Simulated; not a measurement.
# AlOs, PBE: a self-consistent calculation at fixed positions

Program: an electronic-structure code (development build), plane waves with its own PAW datasets. The cell is a known structure type with other elements put in, at an estimated volume. It was generated, and needn't be a real material.

## Input

Lengths are in Å, energies in eV and positions fractional. Keys for the starting density, mixing and convergence are left out.

```yaml
crystal:
  lattice:
    - [2.945328, 0.0, 0.0]
    - [0.0, 2.945328, 0.0]
    - [0.0, 0.0, 2.945328]
  atoms:
    - { symbol: Al, position: [0.5, 0.5, 0.5] }
    - { symbol: Os, position: [0.0, 0.0, 0.0] }
kpoints:
  mp_grid: { grid: [6, 6, 6], shift: [0.0, 0.0, 0.0] }
magnetization:
  spin_polarized: false
scf:
  occupations: { method: fermi_dirac }
  lower_state_search: "off"
hamiltonian:
  pseudopotentials: { kind: paw }
  xc: pbe
basis:
  ecutwfc: 420
```

## Result

- Free energy: -11922.7274 eV per cell, -5961.3637 eV per atom (its zero depends on the PAW datasets)
- Energy extrapolated to zero smearing: -11922.7089 eV per cell
- Valence electrons: 19
- k-points at the start of the run: 20
- Spin: not polarised

Electrons near each atom are the smooth valence density's integral over a sphere (radii in Å: Al 1.40, Os 1.40). The spheres may overlap, only waves up to 11 Å⁻¹ are summed, and the values aren't ionic charges.

| Atom | Electrons |
|---|---|
| Al 1 | 3.04 |
| Os 2 | 15.24 |

Long-wave Fourier components of the smooth valence density, as its integral over the cell times exp(-iG·r), in electrons:

| h k l | d, Å | Re | Im |
|---|---|---|---|
| 0 0 1 | 2.945 | 8.44 | 0.00 |
| 0 1 0 | 2.945 | 8.44 | 0.00 |
| 1 0 0 | 2.945 | 8.44 | 0.00 |
| 0 1 1 | 2.083 | 5.36 | 0.00 |
| 0 1 -1 | 2.083 | 5.36 | 0.00 |
| 1 0 1 | 2.083 | 5.36 | 0.00 |
| 1 0 -1 | 2.083 | 5.36 | 0.00 |
| 1 1 0 | 2.083 | 5.36 | 0.00 |
| 1 -1 0 | 2.083 | 5.36 | 0.00 |
| 1 1 1 | 1.700 | 3.78 | 0.00 |
| 1 1 -1 | 1.700 | 3.78 | 0.00 |
| 1 -1 1 | 1.700 | 3.78 | 0.00 |
| 1 -1 -1 | 1.700 | 3.78 | 0.00 |
| 0 0 2 | 1.473 | 2.26 | 0.00 |

This state isn't known to be the ground state.
